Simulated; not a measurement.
# OsF6K, r2SCAN: a self-consistent calculation at fixed positions

Program: an electronic-structure code (development build), plane waves with its own PAW datasets. The cell is strained, with displaced atoms. It was generated, and needn't be a real material.

## Input

Lengths are in Å, energies in eV and positions fractional. Keys for the starting density, mixing and convergence are left out.

```yaml
crystal:
  lattice:
    - [5.20434, -0.171364, 0.147133]
    - [-0.820495, 4.758879, 0.17172]
    - [-0.481707, -0.467116, 4.9381]
  atoms:
    - { symbol: Os, position: [0.010132, 0.023497, 0.984331] }
    - { symbol: F, position: [0.735187, 0.793345, 0.107797] }
    - { symbol: F, position: [0.115026, 0.727035, 0.7701] }
    - { symbol: F, position: [0.786594, 0.104266, 0.718677] }
    - { symbol: F, position: [0.290298, 0.193047, 0.886585] }
    - { symbol: F, position: [0.899224, 0.306793, 0.257411] }
    - { symbol: F, position: [0.207209, 0.872379, 0.315977] }
    - { symbol: K, position: [0.489171, 0.4827, 0.493569] }
kpoints:
  mp_grid: { grid: [4, 4, 4], shift: [0.5, 0.0, 0.0] }
magnetization:
  spin_polarized: false
scf:
  occupations: { method: fermi_dirac }
  lower_state_search: "off"
hamiltonian:
  pseudopotentials: { kind: paw }
  xc: r2scan
basis:
  ecutwfc: 500
```

## Result

- Free energy: -17796.6686 eV per cell, -2224.5836 eV per atom (its zero depends on the PAW datasets)
- Energy extrapolated to zero smearing: -17796.5535 eV per cell
- Valence electrons: 67
- k-points at the start of the run: 32
- Spin: not polarised

Electrons near each atom are the smooth valence density's integral over a sphere (radii in Å: Os 1.40, F 0.96, K 1.40). The spheres may overlap, only waves up to 11 Å⁻¹ are summed, and the values aren't ionic charges.

| Atom | Electrons |
|---|---|
| Os 1 | 16.40 |
| F 2 | 6.81 |
| F 3 | 6.73 |
| F 4 | 6.78 |
| F 5 | 6.96 |
| F 6 | 6.68 |
| F 7 | 6.67 |
| K 8 | 7.80 |

Long-wave Fourier components of the smooth valence density, as the integral over the cell of the density times exp(-iG·r), in electrons:

| h k l | d, Å | Re | Im |
|---|---|---|---|
| 1 0 0 | 5.088 | 16.7 | -1.48 |
| 0 0 1 | 4.965 | 11.7 | 1.28 |
| 0 1 0 | 4.726 | 15.4 | -1.16 |
| 1 -1 0 | 3.881 | 11.9 | -0.99 |
| 1 0 -1 | 3.696 | 10.2 | 0.47 |
| 0 1 -1 | 3.522 | 12.5 | -4.13 |
| 1 0 1 | 3.427 | 17.2 | 0.67 |
| 0 1 1 | 3.333 | 18.2 | 2.91 |
| 1 1 0 | 3.156 | 17.1 | -0.49 |
| 1 -1 -1 | 3.076 | 11.8 | -0.71 |
| 1 -1 1 | 3.040 | 12.8 | 1.68 |
| 1 1 -1 | 2.770 | 6.98 | -2.71 |
| 1 1 1 | 2.568 | -19.9 | 0.59 |
| 2 0 0 | 2.544 | -4.08 | 0.57 |

This state isn't known to be the ground state.
